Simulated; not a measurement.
# Zr4P8, r2SCAN: a self-consistent calculation at fixed positions

Program: an electronic-structure code (development build), plane waves with its own PAW datasets. The cell is strained, with displaced atoms. It was generated, and needn't be a real material.

## Input

Lengths are in Å, energies in eV and positions fractional. Keys for the starting density, mixing and convergence are left out.

```yaml
crystal:
  lattice:
    - [6.634172, 0.010578, 0.003621]
    - [0.005719, 3.580602, -0.000626]
    - [0.004875, -0.001559, 8.922085]
  atoms:
    - { symbol: Zr, position: [0.268547, 0.273917, 0.141107] }
    - { symbol: Zr, position: [0.176908, 0.802841, 0.673581] }
    - { symbol: Zr, position: [0.784859, 0.291166, 0.332391] }
    - { symbol: Zr, position: [0.714629, 0.811241, 0.853178] }
    - { symbol: P, position: [0.933852, 0.195381, 0.625539] }
    - { symbol: P, position: [0.589468, 0.744433, 0.139785] }
    - { symbol: P, position: [0.440355, 0.235523, 0.86768] }
    - { symbol: P, position: [0.13924, 0.754135, 0.377587] }
    - { symbol: P, position: [0.897684, 0.261367, 0.052241] }
    - { symbol: P, position: [0.598185, 0.782732, 0.551216] }
    - { symbol: P, position: [0.403378, 0.293269, 0.474124] }
    - { symbol: P, position: [0.103801, 0.728008, 0.965609] }
kpoints:
  mp_grid: { grid: [3, 5, 2], shift: [0.0, 0.5, 0.5] }
magnetization:
  spin_polarized: false
scf:
  occupations: { method: cold, width: 0.2335 }
  lower_state_search: "off"
hamiltonian:
  pseudopotentials: { kind: paw }
  xc: r2scan
basis:
  ecutwfc: 500
```

## Result

- Free energy: -22862.4887 eV per cell, -1905.2074 eV per atom (its zero depends on the PAW datasets)
- Energy extrapolated to zero smearing: -22862.4848 eV per cell
- Valence electrons: 88
- k-points at the start of the run: 15
- Spin: not polarised

Electrons near each atom are the smooth valence density's integral over a sphere (radii in Å: Zr 1.40, P 1.39). The spheres may overlap, only waves up to 11 Å⁻¹ are summed, and the values aren't ionic charges.

| Atom | Electrons |
|---|---|
| Zr 1 | 10.10 |
| Zr 2 | 10.29 |
| Zr 3 | 9.93 |
| Zr 4 | 10.14 |
| P 5 | 4.92 |
| P 6 | 4.61 |
| P 7 | 4.72 |
| P 8 | 4.54 |
| P 9 | 4.82 |
| P 10 | 4.68 |
| P 11 | 4.70 |
| P 12 | 4.85 |

Long-wave Fourier components of the smooth valence density, as its integral over the cell times exp(-iG·r), in electrons:

| h k l | d, Å | Re | Im |
|---|---|---|---|
| 0 0 1 | 8.922 | 2.50 | 0.59 |
| 1 0 0 | 6.634 | 2.19 | -0.19 |
| 1 0 1 | 5.327 | -1.43 | 1.23 |
| 1 0 -1 | 5.321 | -2.53 | -0.67 |
| 0 0 2 | 4.461 | -3.08 | -1.29 |
| 1 0 2 | 3.704 | -18.7 | -3.87 |
| 1 0 -2 | 3.700 | 15.6 | 1.91 |
| 0 1 0 | 3.581 | 2.56 | -0.38 |
| 0 1 -1 | 3.323 | 16.6 | -7.38 |
| 0 1 1 | 3.323 | -16.8 | 6.81 |
| 2 0 0 | 3.317 | -15.8 | -4.94 |
| 1 1 0 | 3.155 | 0.52 | 1.02 |
| 1 -1 0 | 3.147 | 0.49 | 0.18 |
| 2 0 1 | 3.110 | 4.78 | 3.70 |

This state isn't known to be the ground state.
